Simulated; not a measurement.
# Nd4Ga4, r2SCAN: a self-consistent calculation at fixed positions

Program: an electronic-structure code (development build), plane waves with its own PAW datasets. The cell is a known structure type with other elements put in, at an estimated volume. It was generated, and needn't be a real material.

## Input

Lengths are in Å, energies in eV and positions fractional. Keys for the starting density, mixing and convergence are left out.

```yaml
crystal:
  lattice:
    - [-3.44276, 3.44276, 4.183049]
    - [3.44276, -3.44276, 4.183049]
    - [3.44276, 3.44276, -4.183049]
  atoms:
    - { symbol: Nd, position: [0.19, 0.19, 0.0] }
    - { symbol: Nd, position: [0.81, 0.81, 0.0] }
    - { symbol: Nd, position: [0.75, 0.25, 0.5] }
    - { symbol: Nd, position: [0.25, 0.75, 0.5] }
    - { symbol: Ga, position: [0.3, 0.3, 0.6] }
    - { symbol: Ga, position: [0.3, 0.7, 0.0] }
    - { symbol: Ga, position: [0.7, 0.7, 0.4] }
    - { symbol: Ga, position: [0.7, 0.3, 0.0] }
kpoints:
  mp_grid: { grid: [4, 4, 4], shift: [0.0, 0.0, 0.0] }
magnetization:
  spin_polarized: false
scf:
  occupations: { method: gaussian, width: 0.0897 }
  lower_state_search: standard
hamiltonian:
  pseudopotentials: { kind: paw }
  xc: r2scan
basis:
  ecutwfc: 500
```

## Result

- Free energy: -44535.1713 eV per cell, -5566.8964 eV per atom (its zero depends on the PAW datasets)
- Energy extrapolated to zero smearing: -44535.0394 eV per cell
- Valence electrons: 108
- k-points at the start of the run: 36 (the crystal's symmetry wasn't imposed)
- Spin: not polarised

Electrons near each atom are the smooth valence density's integral over a sphere (radii in Å: Nd 1.40, Ga 1.40). The spheres may overlap, only waves up to 11 Å⁻¹ are summed, and the values aren't ionic charges.

| Atom | Electrons |
|---|---|
| Nd 1 | 11.54 |
| Nd 2 | 11.54 |
| Nd 3 | 11.54 |
| Nd 4 | 11.54 |
| Ga 5 | 12.05 |
| Ga 6 | 12.05 |
| Ga 7 | 12.05 |
| Ga 8 | 12.05 |

Long-wave Fourier components of the smooth valence density, as the integral over the cell of the density times exp(-iG·r), in electrons:

| h k l | d, Å | Re | Im |
|---|---|---|---|
| 0 1 0 | 5.316 | -6.31 | 0.00 |
| 0 1 -1 | 5.316 | -6.31 | 0.00 |
| 1 0 0 | 5.316 | -6.31 | 0.00 |
| 1 0 -1 | 5.316 | -6.31 | 0.00 |
| 0 0 1 | 4.869 | 4.25 | 0.00 |
| 1 -1 0 | 4.869 | 4.28 | 0.00 |
| 1 1 -1 | 4.183 | 11.1 | 0.00 |
| 1 -1 1 | 3.443 | -1.45 | 0.00 |
| 1 -1 -1 | 3.443 | -1.45 | 0.00 |
| 0 2 -1 | 3.173 | 7.31 | 0.00 |
| 1 1 0 | 3.173 | 7.36 | 0.00 |
| 1 1 -2 | 3.173 | 7.36 | 0.00 |
| 2 0 -1 | 3.173 | 7.36 | 0.00 |
| 0 1 1 | 2.890 | 13.5 | 0.00 |

This state isn't known to be the ground state. Spin polarisation was switched off, and a magnetic state may lie much lower.
